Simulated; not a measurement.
# Na6Co2O6, PBE: a self-consistent calculation at fixed positions

Program: an electronic-structure code (development build), plane waves with its own PAW datasets. The cell is strained, with displaced atoms. It was generated, and needn't be a real material.

## Input

Lengths are in Å, energies in eV and positions fractional. Keys for the starting density, mixing and convergence are left out.

```yaml
crystal:
  lattice:
    - [5.80102, 0.034, -0.038905]
    - [0.529991, 6.001804, 0.115589]
    - [0.058155, 2.909522, 5.901143]
  atoms:
    - { symbol: Na, position: [0.430658, 0.259338, 0.743973] }
    - { symbol: Na, position: [0.564361, 0.733511, 0.25201] }
    - { symbol: Co, position: [0.367011, 0.191326, 0.298231] }
    - { symbol: Co, position: [0.637083, 0.808339, 0.688537] }
    - { symbol: Na, position: [0.849097, 0.238503, 0.026401] }
    - { symbol: Na, position: [0.152124, 0.773576, 0.968257] }
    - { symbol: O, position: [0.306306, 0.917686, 0.635173] }
    - { symbol: O, position: [0.700017, 0.091689, 0.372651] }
    - { symbol: O, position: [0.247015, 0.477268, 0.341408] }
    - { symbol: O, position: [0.75069, 0.534438, 0.664369] }
    - { symbol: O, position: [0.256569, 0.098125, 0.09655] }
    - { symbol: O, position: [0.745767, 0.891879, 0.901708] }
    - { symbol: Na, position: [0.052947, 0.771263, 0.418101] }
    - { symbol: Na, position: [0.948855, 0.222266, 0.54979] }
kpoints:
  mp_grid: { grid: [3, 4, 3], shift: [0.0, 0.5, 0.5] }
magnetization:
  spin_polarized: false
scf:
  occupations: { method: fermi_dirac }
  lower_state_search: "off"
hamiltonian:
  pseudopotentials: { kind: paw }
  xc: pbe
basis:
  ecutwfc: 420
```

## Result

- Free energy: -22575.8258 eV per cell, -1612.5590 eV per atom (its zero depends on the PAW datasets)
- Energy extrapolated to zero smearing: -22575.5357 eV per cell
- Valence electrons: 124
- k-points at the start of the run: 18
- Spin: not polarised

Electrons near each atom are the smooth valence density's integral over a sphere (radii in Å: Na 1.40, Co 1.39, O 0.95). The spheres may overlap, only waves up to 11 Å⁻¹ are summed, and the values aren't ionic charges.

| Atom | Electrons |
|---|---|
| Na 1 | 8.33 |
| Na 2 | 8.34 |
| Co 3 | 17.07 |
| Co 4 | 17.34 |
| Na 5 | 8.41 |
| Na 6 | 8.45 |
| O 7 | 5.56 |
| O 8 | 5.57 |
| O 9 | 5.58 |
| O 10 | 5.61 |
| O 11 | 5.60 |
| O 12 | 5.58 |
| Na 13 | 8.39 |
| Na 14 | 8.40 |

Long-wave Fourier components of the smooth valence density, as its integral over the cell times exp(-iG·r), in electrons:

| h k l | d, Å | Re | Im |
|---|---|---|---|
| 0 0 1 | 5.843 | -14.0 | -1.33 |
| 1 0 0 | 5.771 | -14.4 | -0.08 |
| 0 1 1 | 5.347 | -14.7 | 0.32 |
| 0 1 0 | 5.328 | 21.2 | 0.37 |
| 1 0 -1 | 4.196 | 25.8 | -0.27 |
| 1 1 0 | 4.131 | -18.0 | -0.48 |
| 1 1 1 | 4.054 | 20.4 | -1.78 |
| 1 0 1 | 4.021 | -17.2 | -1.74 |
| 1 -1 -1 | 3.802 | 1.94 | -3.04 |
| 1 -1 0 | 3.728 | 6.09 | -0.74 |
| 0 1 2 | 3.274 | 3.84 | -2.02 |
| 0 1 -1 | 3.260 | 16.6 | -0.42 |
| 0 2 1 | 3.000 | -25.0 | 2.82 |
| 1 1 -1 | 2.950 | -0.34 | 0.73 |

This state isn't known to be the ground state.
